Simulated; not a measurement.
# Sr6Cu9Cl6O12, a composed functional: a self-consistent calculation at fixed positions

Program: an electronic-structure code (development build), plane waves with its own PAW datasets. The cell is a slab in vacuum. It was generated, and needn't be a real material.

## Input

Lengths are in Å, energies in eV and positions fractional. Keys for the starting density, mixing and convergence are left out.

```yaml
crystal:
  lattice:
    - [5.399066, 0.0, 0.0]
    - [2.840059, 7.105602, 0.0]
    - [0.0, 0.0, 27.534584]
  atoms:
    - { symbol: Sr, position: [0.283881, 0.440678, 0.087465] }
    - { symbol: Sr, position: [0.183962, 0.695435, 0.273566] }
    - { symbol: Sr, position: [0.023725, 0.991944, 0.446809] }
    - { symbol: Sr, position: [0.518859, 0.93304, 0.139967] }
    - { symbol: Sr, position: [0.411671, 0.207888, 0.312431] }
    - { symbol: Sr, position: [0.286455, 0.489578, 0.497575] }
    - { symbol: Cu, position: [0.911683, 0.18018, 0.113644] }
    - { symbol: Cu, position: [0.788694, 0.465032, 0.290165] }
    - { symbol: Cu, position: [0.687882, 0.745547, 0.471014] }
    - { symbol: Cu, position: [0.453288, 0.01976, 0.018836] }
    - { symbol: Cu, position: [0.368345, 0.313721, 0.203363] }
    - { symbol: Cu, position: [0.206536, 0.597086, 0.376911] }
    - { symbol: Cu, position: [0.994039, 0.037126, 0.016872] }
    - { symbol: Cu, position: [0.874971, 0.331109, 0.197769] }
    - { symbol: Cu, position: [0.717244, 0.598007, 0.386322] }
    - { symbol: Cl, position: [0.105457, 0.76304, 0.1622] }
    - { symbol: Cl, position: [0.99011, 0.023528, 0.337426] }
    - { symbol: Cl, position: [0.886278, 0.308661, 0.512811] }
    - { symbol: Cl, position: [0.715296, 0.627928, 0.069377] }
    - { symbol: Cl, position: [0.545329, 0.89284, 0.246065] }
    - { symbol: Cl, position: [0.458693, 0.167307, 0.423911] }
    - { symbol: O, position: [0.175792, 0.12398, 0.066413] }
    - { symbol: O, position: [0.053173, 0.384927, 0.251003] }
    - { symbol: O, position: [0.976863, 0.66875, 0.427294] }
    - { symbol: O, position: [0.710451, 0.118077, 0.06596] }
    - { symbol: O, position: [0.573358, 0.395476, 0.241532] }
    - { symbol: O, position: [0.495344, 0.662896, 0.429192] }
    - { symbol: O, position: [0.663238, 0.241609, 0.149917] }
    - { symbol: O, position: [0.520546, 0.523763, 0.33297] }
    - { symbol: O, position: [0.355534, 0.826585, 0.519229] }
    - { symbol: O, position: [0.130777, 0.269342, 0.155724] }
    - { symbol: O, position: [0.032469, 0.526384, 0.339211] }
    - { symbol: O, position: [0.868833, 0.826136, 0.514125] }
kpoints:
  mp_grid: { grid: [4, 3, 1], shift: [0.0, 0.5, 0.0] }
magnetization:
  spin_polarized: false
scf:
  occupations: { method: fermi_dirac, width: 0.0271 }
  lower_state_search: "off"
hamiltonian:
  pseudopotentials: { kind: paw }
  xc: { exchange: r2scan, correlation: pbe }
basis:
  ecutwfc: 500
```

## Result

- Free energy: -94343.0589 eV per cell, -2858.8806 eV per atom (its zero depends on the PAW datasets)
- Energy extrapolated to zero smearing: -94343.0411 eV per cell
- Valence electrons: 345
- k-points at the start of the run: 7
- Spin: not polarised

Electrons near each atom are the smooth valence density's integral over a sphere (radii in Å: Sr 1.40, Cu 1.40, Cl 1.28, O 0.95). The spheres may overlap, only waves up to 11 Å⁻¹ are summed, and the values aren't ionic charges.

| Atom | Electrons |
|---|---|
| Sr 1 | 7.95 |
| Sr 2 | 8.07 |
| Sr 3 | 8.02 |
| Sr 4 | 7.98 |
| Sr 5 | 8.02 |
| Sr 6 | 7.95 |
| Cu 7 | 20.36 |
| Cu 8 | 19.84 |
| Cu 9 | 19.55 |
| Cu 10 | 18.37 |
| Cu 11 | 19.18 |
| Cu 12 | 19.97 |
| Cu 13 | 18.57 |
| Cu 14 | 19.68 |
| Cu 15 | 19.70 |
| Cl 16 | 6.27 |
| Cl 17 | 6.28 |
| Cl 18 | 6.27 |
| Cl 19 | 6.27 |
| Cl 20 | 6.29 |
| Cl 21 | 6.28 |
| O 22 | 5.72 |
| O 23 | 5.82 |
| O 24 | 5.76 |
| O 25 | 5.65 |
| O 26 | 5.76 |
| O 27 | 5.86 |
| O 28 | 5.89 |
| O 29 | 5.77 |
| O 30 | 5.38 |
| O 31 | 5.82 |
| O 32 | 5.88 |
| O 33 | 5.53 |

Long-wave Fourier components of the smooth valence density, as the integral over the cell of the density times exp(-iG·r), in electrons:

| h k l | d, Å | Re | Im |
|---|---|---|---|
| 0 0 1 | 27.535 | -14.9 | -200 |
| 0 0 2 | 13.767 | 24.2 | -2.28 |
| 0 0 3 | 9.178 | -12.0 | -56.9 |
| 0 1 0 | 7.106 | -25.3 | -22.4 |
| 0 0 4 | 6.884 | 23.5 | -0.05 |
| 0 1 1 | 6.880 | 32.1 | -26.5 |
| 0 1 -1 | 6.880 | 99.9 | -122 |
| 0 1 2 | 6.314 | -2.06 | -4.71 |
| 0 1 -2 | 6.314 | 133 | 93.0 |
| 0 1 3 | 5.619 | 31.5 | -8.49 |
| 0 1 -3 | 5.619 | -21.5 | 39.6 |
| 0 0 5 | 5.507 | 7.29 | -22.8 |
| 1 1 0 | 5.080 | -4.43 | -24.5 |
| 1 0 0 | 5.013 | 12.8 | 20.1 |

This state isn't known to be the ground state.
